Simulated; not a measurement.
# Sr2Br2H2, a composed functional: a self-consistent calculation at fixed positions

Program: an electronic-structure code (development build), plane waves with its own PAW datasets. The cell is a known structure type with other elements put in, at an estimated volume. It was generated, and needn't be a real material.

## Input

Lengths are in Å, energies in eV and positions fractional. Keys for the starting density, mixing and convergence are left out.

```yaml
crystal:
  lattice:
    - [4.235233, 0.0, 0.0]
    - [0.0, 4.235233, 0.0]
    - [0.0, 0.0, 7.181841]
  atoms:
    - { symbol: Sr, position: [0.25, 0.25, 0.204] }
    - { symbol: Sr, position: [0.75, 0.75, 0.796] }
    - { symbol: Br, position: [0.25, 0.25, 0.6478] }
    - { symbol: Br, position: [0.75, 0.75, 0.3522] }
    - { symbol: H, position: [0.75, 0.25, 0.0] }
    - { symbol: H, position: [0.25, 0.75, 0.0] }
kpoints:
  mp_grid: { grid: [4, 4, 3], shift: [0.5, 0.5, 0.0] }
magnetization:
  spin_polarized: false
scf:
  occupations: { method: fermi_dirac }
  lower_state_search: "off"
hamiltonian:
  pseudopotentials: { kind: paw }
  xc: { exchange: { b88: 0.45, pbe: 0.55 }, correlation: lda }
total_charge: 1
basis:
  ecutwfc: 420
```

## Result

- Free energy: -12889.0316 eV per cell, -2148.1719 eV per atom (its zero depends on the PAW datasets)
- Energy extrapolated to zero smearing: -12888.9466 eV per cell
- Valence electrons: 35
- k-points at the start of the run: 6
- Spin: not polarised

Electrons near each atom are the smooth valence density's integral over a sphere (radii in Å: Sr 1.40, Br 1.40, H 0.66). The spheres may overlap, only waves up to 11 Å⁻¹ are summed, and the values aren't ionic charges.

| Atom | Electrons |
|---|---|
| Sr 1 | 7.95 |
| Sr 2 | 7.95 |
| Br 3 | 6.06 |
| Br 4 | 6.06 |
| H 5 | 0.62 |
| H 6 | 0.62 |

Long-wave Fourier components of the smooth valence density, as its integral over the cell times exp(-iG·r), in electrons:

| h k l | d, Å | Re | Im |
|---|---|---|---|
| 0 0 1 | 7.182 | -0.51 | 0.00 |
| 0 1 1 | 3.648 | -4.59 | 0.00 |
| 0 1 -1 | 3.648 | 4.59 | 0.00 |
| 1 0 1 | 3.648 | -4.59 | 0.00 |
| 1 0 -1 | 3.648 | 4.59 | 0.00 |
| 0 0 2 | 3.591 | -9.81 | 0.00 |
| 1 1 0 | 2.995 | -13.5 | 0.00 |
| 1 -1 0 | 2.995 | 13.5 | 0.00 |
| 1 1 1 | 2.764 | 1.97 | 0.00 |
| 1 1 -1 | 2.764 | 1.97 | 0.00 |
| 1 -1 1 | 2.764 | -1.97 | 0.00 |
| 1 -1 -1 | 2.764 | -1.97 | 0.00 |
| 0 1 2 | 2.739 | -9.13 | 0.00 |
| 0 1 -2 | 2.739 | 9.13 | 0.00 |

This state isn't known to be the ground state.
